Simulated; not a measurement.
# BiFCl, BLYP: a self-consistent calculation at fixed positions

Program: an electronic-structure code (development build), plane waves with its own PAW datasets. The system is an isolated atom, molecule or cluster in a periodic box.

## Input

Lengths are in Å, energies in eV and positions fractional. Keys for the starting density, mixing and convergence are left out.

```yaml
crystal:
  lattice:
    - [15.487746, 0.0, 0.0]
    - [0.0, 15.487746, 0.0]
    - [0.0, 0.0, 15.487746]
  atoms:
    - { symbol: Bi, position: [0.5, 0.5, 0.5] }
    - { symbol: F, position: [0.612752175, 0.5, 0.578219625] }
    - { symbol: Cl, position: [0.368527744, 0.5, 0.591206316] }
kpoints:
  mp_grid: { grid: [1, 1, 1], shift: [0.0, 0.0, 0.0] }
magnetization:
  spin_polarized: false
scf:
  occupations: { method: gaussian, width: 0.0184 }
  lower_state_search: "off"
hamiltonian:
  pseudopotentials: { kind: paw }
  xc: blyp
basis:
  ecutwfc: 420
```

## Result

- Free energy: -14320.8208 eV per cell, -4773.6069 eV per atom (its zero depends on the PAW datasets)
- Energy extrapolated to zero smearing: -14320.8156 eV per cell
- Valence electrons: 29
- k-points at the start of the run: 1
- Spin: not polarised

Electrons near each atom are the smooth valence density's integral over a sphere (radii in Å: Bi 1.40, F 0.96, Cl 1.28). The spheres may overlap, only waves up to 11 Å⁻¹ are summed, and the values aren't ionic charges.

| Atom | Electrons |
|---|---|
| Bi 1 | 12.67 |
| F 2 | 6.62 |
| Cl 3 | 6.14 |

Long-wave Fourier components of the smooth valence density, as its integral over the cell times exp(-iG·r), in electrons:

| h k l | d, Å | Re | Im |
|---|---|---|---|
| 0 0 1 | 15.488 | -26.4 | 7.23 |
| 0 1 0 | 15.488 | -28.3 | 0.00 |
| 1 0 0 | 15.488 | -24.3 | -0.45 |
| 0 1 1 | 10.951 | 25.7 | -7.08 |
| 0 1 -1 | 10.951 | 25.7 | 7.08 |
| 1 0 1 | 10.951 | 22.9 | -4.96 |
| 1 0 -1 | 10.951 | 21.9 | 5.20 |
| 1 1 0 | 10.951 | 23.7 | 0.36 |
| 1 -1 0 | 10.951 | 23.7 | 0.36 |
| 1 1 1 | 8.942 | -22.3 | 4.93 |
| 1 1 -1 | 8.942 | -21.4 | -5.03 |
| 1 -1 1 | 8.942 | -22.3 | 4.93 |
| 1 -1 -1 | 8.942 | -21.4 | -5.03 |
| 0 0 2 | 7.744 | 19.6 | -11.7 |

This state isn't known to be the ground state.
